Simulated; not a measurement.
# F12Ta2Ag, a composed functional: a self-consistent calculation at fixed positions

Program: an electronic-structure code (development build), plane waves with its own PAW datasets. The cell is a slab in vacuum. It was generated, and needn't be a real material.

## Input

Lengths are in Å, energies in eV and positions fractional. Keys for the starting density, mixing and convergence are left out.

```yaml
crystal:
  lattice:
    - [5.302591, 0.0, 0.0]
    - [-2.329498, -8.524692, 0.0]
    - [0.0, 0.0, 21.20188865]
  atoms:
    - { symbol: F, position: [0.952463, 0.150332, 0.51199865] }
    - { symbol: F, position: [0.319014, 0.86614, 0.40939507] }
    - { symbol: F, position: [0.704585, 0.262052, 0.59909232] }
    - { symbol: F, position: [0.011377, 0.827308, 0.54576479] }
    - { symbol: F, position: [0.001059, 0.468823, 0.52412392] }
    - { symbol: F, position: [0.277634, 0.567063, 0.40090768] }
    - { symbol: F, position: [0.494687, 0.392193, 0.50671977] }
    - { symbol: F, position: [0.775518, 0.627686, 0.4173383] }
    - { symbol: F, position: [0.483418, 0.110755, 0.49871277] }
    - { symbol: F, position: [0.805515, 0.919836, 0.41991457] }
    - { symbol: Ta, position: [0.758629, 0.290506, 0.51000662] }
    - { symbol: Ta, position: [0.541837, 0.741756, 0.41498916] }
    - { symbol: F, position: [0.799206, 0.287073, 0.42657087] }
    - { symbol: F, position: [0.482696, 0.747978, 0.49974644] }
    - { symbol: Ag, position: [0.145145, 0.024818, 0.45961734] }
kpoints:
  mp_grid: { grid: [4, 2, 1], shift: [0.0, 0.5, 0.0] }
magnetization:
  spin_polarized: false
scf:
  occupations: { method: fermi_dirac, width: 0.101 }
  lower_state_search: "off"
hamiltonian:
  pseudopotentials: { kind: paw }
  xc: { exchange: { rpbe: 0.83, b88: 0.17 }, correlation: vwn5 }
efield:
  axis: 3
  dipole_correction: true
basis:
  ecutwfc: 420
```

## Result

- Free energy: -37563.6229 eV per cell, -2504.2415 eV per atom (its zero depends on the PAW datasets)
- Energy extrapolated to zero smearing: -37563.4853 eV per cell
- Valence electrons: 129
- k-points at the start of the run: 4
- Spin: not polarised

Electrons near each atom are the smooth valence density's integral over a sphere (radii in Å: F 0.96, Ta 1.40, Ag 1.40). The spheres may overlap, only waves up to 11 Å⁻¹ are summed, and the values aren't ionic charges.

| Atom | Electrons |
|---|---|
| F 1 | 6.89 |
| F 2 | 6.86 |
| F 3 | 6.73 |
| F 4 | 6.48 |
| F 5 | 6.82 |
| F 6 | 6.78 |
| F 7 | 6.80 |
| F 8 | 6.81 |
| F 9 | 6.89 |
| F 10 | 6.89 |
| Ta 11 | 13.17 |
| Ta 12 | 12.91 |
| F 13 | 6.85 |
| F 14 | 6.71 |
| Ag 15 | 18.29 |

Long-wave Fourier components of the smooth valence density, as its integral over the cell times exp(-iG·r), in electrons:

| h k l | d, Å | Re | Im |
|---|---|---|---|
| 0 0 1 | 21.202 | -119 | -20.0 |
| 0 0 2 | 10.601 | 91.9 | 33.7 |
| 0 1 0 | 8.525 | 11.7 | -2.69 |
| 0 1 1 | 7.909 | 2.20 | 1.44 |
| 0 1 -1 | 7.909 | -25.6 | 7.79 |
| 0 0 3 | 7.067 | -56.9 | -37.2 |
| 0 1 2 | 6.643 | -11.0 | -3.09 |
| 0 1 -2 | 6.643 | 33.9 | -16.3 |
| 0 1 3 | 5.441 | 12.3 | 5.82 |
| 0 1 -3 | 5.441 | -33.1 | 26.2 |
| 0 0 4 | 5.301 | 23.9 | 30.0 |
| 1 0 0 | 5.115 | 0.69 | 11.7 |
| 1 -1 0 | 5.007 | -7.99 | -3.10 |
| 1 0 1 | 4.972 | -5.86 | -6.62 |

This state isn't known to be the ground state.
